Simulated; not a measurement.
# TlS2Cr, r2SCAN with spin-orbit coupling: a self-consistent calculation at fixed positions

Program: an electronic-structure code (development build), plane waves with its own PAW datasets. The cell matches entry 1530653 of the Crystallography Open Database, at 1.046 times its volume per atom.

## Input

Lengths are in Å, energies in eV and positions fractional. Keys for the starting density, mixing and convergence are left out.

```yaml
crystal:
  lattice:
    - [3.592017, 0.0, 0.0]
    - [-1.796008, 3.11078, 0.0]
    - [-1.796008, 1.036923, 7.418226]
  atoms:
    - { symbol: Tl, position: [0.1667, 0.8333, 0.5001] }
    - { symbol: S, position: [0.39, 0.61, 0.17] }
    - { symbol: Cr, position: [0.0, 0.0, 0.0] }
    - { symbol: S, position: [0.61, 0.39, 0.83] }
kpoints:
  mp_grid: { grid: [6, 6, 3], shift: [0.5, 0.5, 0.0] }
magnetization:
  noncollinear: true
  spin_orbit: true
scf:
  occupations: { method: fermi_dirac }
hamiltonian:
  pseudopotentials: { kind: paw_fr }
  xc: r2scan
basis:
  ecutwfc: 500
```

## Result

- Free energy: -16619.5851 eV per cell, -4154.8963 eV per atom (its zero depends on the PAW datasets)
- Energy extrapolated to zero smearing: -16619.4837 eV per cell
- Valence electrons: 39
- k-points at the start of the run: 33
- Spin: spinor wavefunctions, with every site's spin moment under 0.01 μB

Electrons near each atom are the smooth valence density's integral over a sphere (radii in Å: Tl 1.40, S 1.32, Cr 1.40). The spheres may overlap, only waves up to 11 Å⁻¹ are summed, and the values aren't ionic charges.

| Atom | Electrons |
|---|---|
| Tl 1 | 11.18 |
| S 2 | 5.37 |
| Cr 3 | 13.35 |
| S 4 | 5.38 |

Long-wave Fourier components of the smooth valence density, as the integral over the cell of the density times exp(-iG·r), in electrons:

| h k l | d, Å | Re | Im |
|---|---|---|---|
| 0 0 1 | 7.418 | 6.53 | 0.01 |
| 0 0 2 | 3.709 | 15.0 | -0.01 |
| 1 -1 -1 | 3.081 | 8.79 | 6.16 |
| 0 1 0 | 3.081 | 8.79 | 6.16 |
| 1 0 0 | 3.081 | 8.79 | -6.16 |
| 1 0 -1 | 2.996 | 6.86 | 5.99 |
| 1 -1 0 | 2.996 | 6.86 | -5.99 |
| 0 1 1 | 2.996 | 6.86 | -5.99 |
| 1 0 1 | 2.715 | 1.59 | 5.37 |
| 1 -1 -2 | 2.715 | 1.59 | -5.37 |
| 0 1 -1 | 2.715 | 1.59 | -5.37 |
| 0 1 2 | 2.550 | 14.6 | 4.95 |
| 1 0 -2 | 2.550 | 14.6 | -4.95 |
| 1 -1 1 | 2.550 | 14.6 | 4.95 |

A later search on this cell and these settings reached a lower state, so the state above isn't the ground state.
